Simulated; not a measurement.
# Ir2P4, B3LYP: a self-consistent calculation at fixed positions

Program: an electronic-structure code (development build), plane waves with its own PAW datasets. The cell is a known structure type with other elements put in, at an estimated volume. It was generated, and needn't be a real material.

## Input

Lengths are in Å, energies in eV and positions fractional. Keys for the starting density, mixing and convergence are left out.

```yaml
crystal:
  lattice:
    - [5.400624, 0.0, 0.0]
    - [0.0, 5.400624, 0.0]
    - [0.0, 0.0, 3.776475]
  atoms:
    - { symbol: Ir, position: [0.0, 0.0, 0.0] }
    - { symbol: Ir, position: [0.5, 0.5, 0.5] }
    - { symbol: P, position: [0.311, 0.311, 0.0] }
    - { symbol: P, position: [0.189, 0.811, 0.5] }
    - { symbol: P, position: [0.689, 0.689, 0.0] }
    - { symbol: P, position: [0.811, 0.189, 0.5] }
kpoints:
  mp_grid: { grid: [2, 2, 3], shift: [0, 0, 0] }
magnetization:
  spin_polarized: false
scf:
  occupations: { method: cold, width: 0.0319 }
hamiltonian:
  pseudopotentials: { kind: paw }
  xc: b3lyp
basis:
  ecutwfc: 420
```

## Result

The hybrid ran on the mesh above. Its free energy and density were then corrected to a 4×4×5 mesh, by adding the change that a BLYP run showed between the two meshes.

- Free energy: -26937.4857 eV per cell, -4489.5809 eV per atom (its zero depends on the PAW datasets)
- Valence electrons: 54
- k-points at the start of the run: 6
- Spin: not polarised

Electrons near each atom are the smooth valence density's integral over a sphere (radii in Å: Ir 1.40, P 1.39). The spheres may overlap, only waves up to 11 Å⁻¹ are summed, and the values aren't ionic charges.

| Atom | Electrons |
|---|---|
| Ir 1 | 16.38 |
| Ir 2 | 16.38 |
| P 3 | 4.66 |
| P 4 | 4.66 |
| P 5 | 4.66 |
| P 6 | 4.66 |

Long-wave Fourier components of the smooth valence density, as its integral over the cell times exp(-iG·r), in electrons:

| h k l | d, Å | Re | Im |
|---|---|---|---|
| 1 1 0 | 3.819 | 25.6 | 0.00 |
| 1 -1 0 | 3.819 | 25.6 | 0.00 |
| 0 1 1 | 3.095 | 17.7 | 0.00 |
| 0 1 -1 | 3.095 | 17.7 | 0.00 |
| 1 0 1 | 3.095 | 17.7 | 0.00 |
| 1 0 -1 | 3.095 | 17.7 | 0.00 |
| 0 2 0 | 2.700 | 13.9 | 0.00 |
| 2 0 0 | 2.700 | 13.9 | 0.00 |
| 1 1 1 | 2.685 | -4.40 | 0.00 |
| 1 1 -1 | 2.685 | -4.40 | 0.00 |
| 1 -1 1 | 2.685 | 4.40 | 0.00 |
| 1 -1 -1 | 2.685 | 4.40 | 0.00 |
| 1 2 0 | 2.415 | 2.44 | 0.00 |
| 1 -2 0 | 2.415 | -2.44 | 0.00 |

This state isn't known to be the ground state.
